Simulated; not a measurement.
# K2I6S, a composed functional: a self-consistent calculation at fixed positions

Program: an electronic-structure code (development build), plane waves with its own PAW datasets. The cell is a crystal's, with a point defect. It was generated, and needn't be a real material.

## Input

Lengths are in Å, energies in eV and positions fractional. Keys for the starting density, mixing and convergence are left out.

```yaml
crystal:
  lattice:
    - [4.590784, 7.952549, -0.069169]
    - [-4.594253, 7.954552, -0.027421]
    - [-0.023107, -0.030866, 5.108303]
  atoms:
    - { symbol: K, position: [0.308482, 0.362338, 0.255293] }
    - { symbol: K, position: [0.648758, 0.672605, 0.749851] }
    - { symbol: I, position: [0.363553, 0.932977, 0.247854] }
    - { symbol: I, position: [0.093058, 0.29997, 0.748289] }
    - { symbol: I, position: [0.711503, 0.333651, 0.326948] }
    - { symbol: I, position: [0.622621, 0.110701, 0.760726] }
    - { symbol: I, position: [0.907897, 0.706424, 0.279336] }
    - { symbol: I, position: [0.283525, 0.660378, 0.769458] }
    - { symbol: S, position: [0.976065, 0.018634, 0.399342] }
kpoints:
  mp_grid: { grid: [3, 3, 4], shift: [0.0, 0.5, 0.5] }
magnetization:
  spin_polarized: false
scf:
  occupations: { method: fermi_dirac, width: 0.026 }
  lower_state_search: "off"
hamiltonian:
  pseudopotentials: { kind: paw }
  xc: { exchange: pbe, correlation: pbe }
basis:
  ecutwfc: 420
```

## Result

- Free energy: -49057.0337 eV per cell, -5450.7815 eV per atom (its zero depends on the PAW datasets)
- Energy extrapolated to zero smearing: -49057.0120 eV per cell
- Valence electrons: 126
- k-points at the start of the run: 18
- Spin: not polarised

Electrons near each atom are the smooth valence density's integral over a sphere (radii in Å: K 1.40, I 1.40, S 1.32). The spheres may overlap, only waves up to 11 Å⁻¹ are summed, and the values aren't ionic charges.

| Atom | Electrons |
|---|---|
| K 1 | 7.83 |
| K 2 | 7.82 |
| I 3 | 14.95 |
| I 4 | 15.00 |
| I 5 | 14.95 |
| I 6 | 14.98 |
| I 7 | 14.97 |
| I 8 | 15.01 |
| S 9 | 4.77 |

Long-wave Fourier components of the smooth valence density, as its integral over the cell times exp(-iG·r), in electrons:

| h k l | d, Å | Re | Im |
|---|---|---|---|
| 0 1 0 | 7.956 | -2.60 | -3.34 |
| 1 1 0 | 7.953 | -2.53 | 2.22 |
| 1 0 0 | 7.952 | -4.66 | -1.51 |
| 0 0 1 | 5.108 | -10.0 | -0.62 |
| 1 2 0 | 4.593 | -4.16 | -4.15 |
| 1 -1 0 | 4.592 | -20.0 | 0.01 |
| 2 1 0 | 4.591 | -22.2 | 4.29 |
| 1 0 -1 | 4.325 | -12.7 | -3.96 |
| 1 1 -1 | 4.322 | -0.62 | 0.16 |
| 0 1 1 | 4.302 | 7.19 | -0.33 |
| 0 1 -1 | 4.295 | -5.69 | 9.07 |
| 1 1 1 | 4.274 | -10.2 | 2.20 |
| 1 0 1 | 4.271 | 3.38 | -12.7 |
| 0 2 0 | 3.978 | -22.5 | -2.42 |

This state isn't known to be the ground state.
